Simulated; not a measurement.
# CoOsAlGd2, revPBE: a self-consistent calculation at fixed positions

Program: an electronic-structure code (development build), plane waves with its own PAW datasets. The cell is a crystal's, with a point defect. It was generated, and needn't be a real material.

## Input

Lengths are in Å, energies in eV and positions fractional. Keys for the starting density, mixing and convergence are left out.

```yaml
crystal:
  lattice:
    - [-2.051228, 2.685904, 4.535934]
    - [4.311056, 0.068497, 0.056067]
    - [2.143145, 2.766202, -4.543543]
  atoms:
    - { symbol: Co, position: [0.700481, 0.543084, 0.709505] }
    - { symbol: Os, position: [0.27126, 0.48315, 0.251379] }
    - { symbol: Al, position: [0.026034, 0.113236, 0.979441] }
    - { symbol: Gd, position: [0.280007, 0.819247, 0.751333] }
    - { symbol: Gd, position: [0.730023, 0.251155, 0.324331] }
kpoints:
  mp_grid: { grid: [4, 5, 4], shift: [0.5, 0.5, 0.5] }
magnetization:
  spin_polarized: false
scf:
  occupations: { method: fermi_dirac }
  lower_state_search: "off"
hamiltonian:
  pseudopotentials: { kind: paw }
  xc: revpbe
basis:
  ecutwfc: 420
```

## Result

- Free energy: -35729.2467 eV per cell, -7145.8493 eV per atom (its zero depends on the PAW datasets)
- Energy extrapolated to zero smearing: -35728.4245 eV per cell
- Valence electrons: 72
- k-points at the start of the run: 40
- Spin: not polarised

Electrons near each atom are the smooth valence density's integral over a sphere (radii in Å: Co 1.39, Os 1.40, Al 1.40, Gd 1.40). The spheres may overlap, only waves up to 11 Å⁻¹ are summed, and the values aren't ionic charges.

| Atom | Electrons |
|---|---|
| Co 1 | 16.56 |
| Os 2 | 14.98 |
| Al 3 | 2.49 |
| Gd 4 | 15.94 |
| Gd 5 | 15.90 |

Long-wave Fourier components of the smooth valence density, as its integral over the cell times exp(-iG·r), in electrons:

| h k l | d, Å | Re | Im |
|---|---|---|---|
| 0 0 1 | 4.687 | -8.45 | 3.52 |
| 1 0 0 | 4.673 | -9.05 | 1.55 |
| 1 0 -1 | 4.567 | 3.61 | -6.50 |
| 0 1 0 | 3.936 | -18.9 | 0.53 |
| 1 -1 -1 | 3.858 | -19.4 | 0.42 |
| 0 1 1 | 3.435 | -21.6 | 6.74 |
| 1 -1 0 | 3.327 | -12.1 | -5.19 |
| 1 1 0 | 2.770 | 18.6 | -8.59 |
| 1 0 1 | 2.725 | 0.73 | -10.5 |
| 1 -1 -2 | 2.721 | 11.5 | 15.1 |
| 0 1 -1 | 2.718 | 24.4 | 2.32 |
| 1 0 -2 | 2.662 | 8.65 | 0.87 |
| 2 -1 -1 | 2.661 | 26.5 | 4.84 |
| 2 0 -1 | 2.654 | 3.54 | 4.95 |

This state isn't known to be the ground state.
